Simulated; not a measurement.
# Li4Mn2Si2O8, PBE: a self-consistent calculation at fixed positions

Program: an electronic-structure code (development build), plane waves with its own PAW datasets. The cell is strained, with displaced atoms. It was generated, and needn't be a real material.

## Input

Lengths are in Å, energies in eV and positions fractional. Keys for the starting density, mixing and convergence are left out.

```yaml
crystal:
  lattice:
    - [6.319944, -0.120545, 0.051786]
    - [-0.10249, 5.389992, -0.014507]
    - [0.040755, -0.013428, 5.044499]
  atoms:
    - { symbol: Li, position: [0.740233, 0.815603, 0.986444] }
    - { symbol: Li, position: [0.743387, 0.186052, 0.496455] }
    - { symbol: Li, position: [0.240302, 0.835538, 0.988452] }
    - { symbol: Li, position: [0.247868, 0.174683, 0.49913] }
    - { symbol: Mn, position: [0.500847, 0.345954, 0.961162] }
    - { symbol: Mn, position: [0.01104, 0.675344, 0.499349] }
    - { symbol: Si, position: [0.993408, 0.322681, 0.988441] }
    - { symbol: Si, position: [0.504164, 0.66787, 0.4889] }
    - { symbol: O, position: [0.485642, 0.671816, 0.150665] }
    - { symbol: O, position: [0.019424, 0.311183, 0.670605] }
    - { symbol: O, position: [0.494256, 0.368371, 0.551923] }
    - { symbol: O, position: [0.003425, 0.606192, 0.079447] }
    - { symbol: O, position: [0.780625, 0.186187, 0.113844] }
    - { symbol: O, position: [0.709211, 0.815865, 0.621462] }
    - { symbol: O, position: [0.204594, 0.179832, 0.071797] }
    - { symbol: O, position: [0.290955, 0.811091, 0.604704] }
kpoints:
  mp_grid: { grid: [3, 4, 4], shift: [0.5, 0.0, 0.5] }
magnetization:
  spin_polarized: false
scf:
  occupations: { method: fermi_dirac }
  lower_state_search: "off"
hamiltonian:
  pseudopotentials: { kind: paw }
  xc: pbe
basis:
  ecutwfc: 420
```

## Result

- Free energy: -14436.4256 eV per cell, -902.2766 eV per atom (its zero depends on the PAW datasets)
- Energy extrapolated to zero smearing: -14436.1339 eV per cell
- Valence electrons: 98
- k-points at the start of the run: 24
- Spin: not polarised

Electrons near each atom are the smooth valence density's integral over a sphere (radii in Å: Li 1.40, Mn 1.40, Si 1.40, O 0.95). The spheres may overlap, only waves up to 11 Å⁻¹ are summed, and the values aren't ionic charges.

| Atom | Electrons |
|---|---|
| Li 1 | 3.61 |
| Li 2 | 3.54 |
| Li 3 | 3.68 |
| Li 4 | 3.73 |
| Mn 5 | 14.40 |
| Mn 6 | 14.34 |
| Si 7 | 7.59 |
| Si 8 | 6.64 |
| O 9 | 5.78 |
| O 10 | 5.84 |
| O 11 | 5.83 |
| O 12 | 5.83 |
| O 13 | 5.81 |
| O 14 | 5.80 |
| O 15 | 5.81 |
| O 16 | 5.81 |

Long-wave Fourier components of the smooth valence density, as its integral over the cell times exp(-iG·r), in electrons:

| h k l | d, Å | Re | Im |
|---|---|---|---|
| 1 0 0 | 6.316 | -0.28 | -2.12 |
| 0 1 0 | 5.387 | -15.4 | -0.12 |
| 0 0 1 | 5.044 | 0.65 | 4.01 |
| 1 -1 0 | 4.178 | 0.63 | -9.76 |
| 1 1 0 | 4.024 | 2.10 | 10.9 |
| 1 0 1 | 3.973 | -10.9 | -0.38 |
| 1 0 -1 | 3.911 | -12.7 | 1.79 |
| 0 1 -1 | 3.691 | -2.66 | -18.1 |
| 0 1 1 | 3.673 | 0.32 | -18.1 |
| 1 -1 1 | 3.241 | 9.08 | 3.42 |
| 1 -1 -1 | 3.195 | 6.90 | -0.73 |
| 2 0 0 | 3.158 | 17.6 | -3.20 |
| 1 1 1 | 3.156 | 5.42 | -5.38 |
| 1 1 -1 | 3.135 | 7.01 | -0.65 |

This state isn't known to be the ground state.
